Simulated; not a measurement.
# DyF2, LDA +U with spin-orbit coupling: a self-consistent calculation at fixed positions

Program: an electronic-structure code (development build), plane waves with its own PAW datasets. The cell is a known structure type with other elements put in, at an estimated volume, with no exact symmetry. It was generated, and needn't be a real material.

## Input

Lengths are in Å, energies in eV and positions fractional. Keys for the starting density, mixing and convergence are left out.

```yaml
crystal:
  lattice:
    - [0.0, 2.90899868, 2.90899868]
    - [2.90899868, 0.0, 2.90899868]
    - [2.90899868, 2.90899868, 0.0]
  atoms:
    - { symbol: Dy, position: [0.993093713, 0.98541429, 0.994176563] }
    - { symbol: F, position: [0.26339119, 0.230604989, 0.249794984] }
    - { symbol: F, position: [0.743306689, 0.758444646, 0.755384904] }
kpoints:
  mp_grid: { grid: [5, 5, 5], shift: [0.0, 0.0, 0.0] }
magnetization:
  noncollinear: true
  spin_orbit: true
scf:
  occupations: { method: fermi_dirac }
hamiltonian:
  pseudopotentials: { kind: paw_fr }
  xc: lda
  hubbard:
    projectors: all-electron-ortho-atomic
    sites: [{ species: Dy, l: f, u_eff: 2.55 }]
basis:
  ecutwfc: 420
```

## Result

- Free energy: -11992.1119 eV per cell, -3997.3706 eV per atom (its zero depends on the PAW datasets)
- Energy extrapolated to zero smearing: -11992.0983 eV per cell
- Valence electrons: 34
- k-points at the start of the run: 63
- Spin: spinor wavefunctions, with every site's spin moment under 0.01 μB

Electrons near each atom are the smooth valence density's integral over a sphere (radii in Å: Dy 1.40, F 0.96). The spheres may overlap, only waves up to 11 Å⁻¹ are summed, and the values aren't ionic charges.

| Atom | Electrons |
|---|---|
| Dy 1 | 17.87 |
| F 2 | 6.67 |
| F 3 | 6.67 |

Eigenvalues of the Hubbard occupation matrices (spin and orbital together):

- Dy 1 4f: 0.00 0.00 0.01 0.01 0.98 0.98 0.99 0.99 1.00 1.00 1.00 1.00 1.00 1.00

Long-wave Fourier components of the smooth valence density, as its integral over the cell times exp(-iG·r), in electrons:

| h k l | d, Å | Re | Im |
|---|---|---|---|
| 0 0 1 | 3.359 | 14.0 | 0.50 |
| 0 1 0 | 3.359 | 14.8 | 1.30 |
| 1 0 0 | 3.359 | 13.0 | 0.61 |
| 1 1 1 | 3.359 | 13.1 | 2.35 |
| 0 1 1 | 2.909 | 1.68 | 1.41 |
| 1 0 1 | 2.909 | 1.70 | 1.41 |
| 1 1 0 | 2.909 | 1.61 | 1.55 |
| 0 1 -1 | 2.057 | 17.3 | 0.92 |
| 1 0 -1 | 2.057 | 17.3 | 0.02 |
| 1 1 2 | 2.057 | 17.1 | 1.73 |
| 1 2 1 | 2.057 | 16.9 | 2.63 |
| 1 -1 0 | 2.057 | 17.2 | -0.89 |
| 2 1 1 | 2.057 | 17.1 | 1.75 |
| 0 1 2 | 1.754 | 6.44 | 1.20 |

A later search on this cell and these settings reached a state 774 meV per atom lower, so the state above isn't the ground state. An open f shell has many self-consistent states, and a run often ends in a higher one.
